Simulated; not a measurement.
# Bi6P4, PBE: a self-consistent calculation at fixed positions

Program: an electronic-structure code (development build), plane waves with its own PAW datasets. The cell is a known structure type with other elements put in, at an estimated volume. It was generated, and needn't be a real material.

## Input

Lengths are in Å, energies in eV and positions fractional. Keys for the starting density, mixing and convergence are left out.

```yaml
crystal:
  lattice:
    - [6.59993, 0.0, 0.0]
    - [0.0, 6.59993, 0.0]
    - [0.0, 0.0, 6.59993]
  atoms:
    - { symbol: Bi, position: [0.0, 0.5, 0.5] }
    - { symbol: Bi, position: [0.0, 0.5, 0.0] }
    - { symbol: Bi, position: [0.5, 0.0, 0.5] }
    - { symbol: Bi, position: [0.0, 0.0, 0.5] }
    - { symbol: Bi, position: [0.5, 0.0, 0.0] }
    - { symbol: Bi, position: [0.5, 0.5, 0.0] }
    - { symbol: P, position: [0.25, 0.25, 0.25] }
    - { symbol: P, position: [0.25, 0.75, 0.75] }
    - { symbol: P, position: [0.75, 0.75, 0.25] }
    - { symbol: P, position: [0.75, 0.25, 0.75] }
kpoints:
  mp_grid: { grid: [3, 3, 3], shift: [0.5, 0.5, 0.5] }
magnetization:
  spin_polarized: false
scf:
  occupations: { method: fermi_dirac, width: 0.0869 }
  lower_state_search: "off"
hamiltonian:
  pseudopotentials: { kind: paw }
  xc: pbe
basis:
  ecutwfc: 420
```

## Result

- Free energy: -77397.0442 eV per cell, -7739.7044 eV per atom (its zero depends on the PAW datasets)
- Energy extrapolated to zero smearing: -77396.9434 eV per cell
- Valence electrons: 110
- k-points at the start of the run: 4
- Spin: not polarised

Electrons near each atom are the smooth valence density's integral over a sphere (radii in Å: Bi 1.40, P 1.39). The spheres may overlap, only waves up to 11 Å⁻¹ are summed, and the values aren't ionic charges.

| Atom | Electrons |
|---|---|
| Bi 1 | 12.82 |
| Bi 2 | 12.82 |
| Bi 3 | 12.82 |
| Bi 4 | 12.82 |
| Bi 5 | 12.82 |
| Bi 6 | 12.82 |
| P 7 | 4.35 |
| P 8 | 4.35 |
| P 9 | 4.35 |
| P 10 | 4.35 |

Long-wave Fourier components of the smooth valence density, as its integral over the cell times exp(-iG·r), in electrons:

| h k l | d, Å | Re | Im |
|---|---|---|---|
| 0 1 1 | 4.667 | -22.1 | 0.00 |
| 0 1 -1 | 4.667 | -22.1 | 0.00 |
| 1 0 1 | 4.667 | -22.1 | 0.00 |
| 1 0 -1 | 4.667 | -22.1 | 0.00 |
| 1 1 0 | 4.667 | -22.1 | 0.00 |
| 1 -1 0 | 4.667 | -22.1 | 0.00 |
| 1 1 1 | 3.811 | 0.00 | 10.7 |
| 1 1 -1 | 3.811 | 0.00 | -10.7 |
| 1 -1 1 | 3.811 | 0.00 | -10.7 |
| 1 -1 -1 | 3.811 | 0.00 | 10.7 |
| 0 0 2 | 3.300 | 43.5 | 0.00 |
| 0 2 0 | 3.300 | 43.5 | 0.00 |
| 2 0 0 | 3.300 | 43.5 | 0.00 |
| 1 1 2 | 2.694 | -13.8 | 0.00 |

This state isn't known to be the ground state.
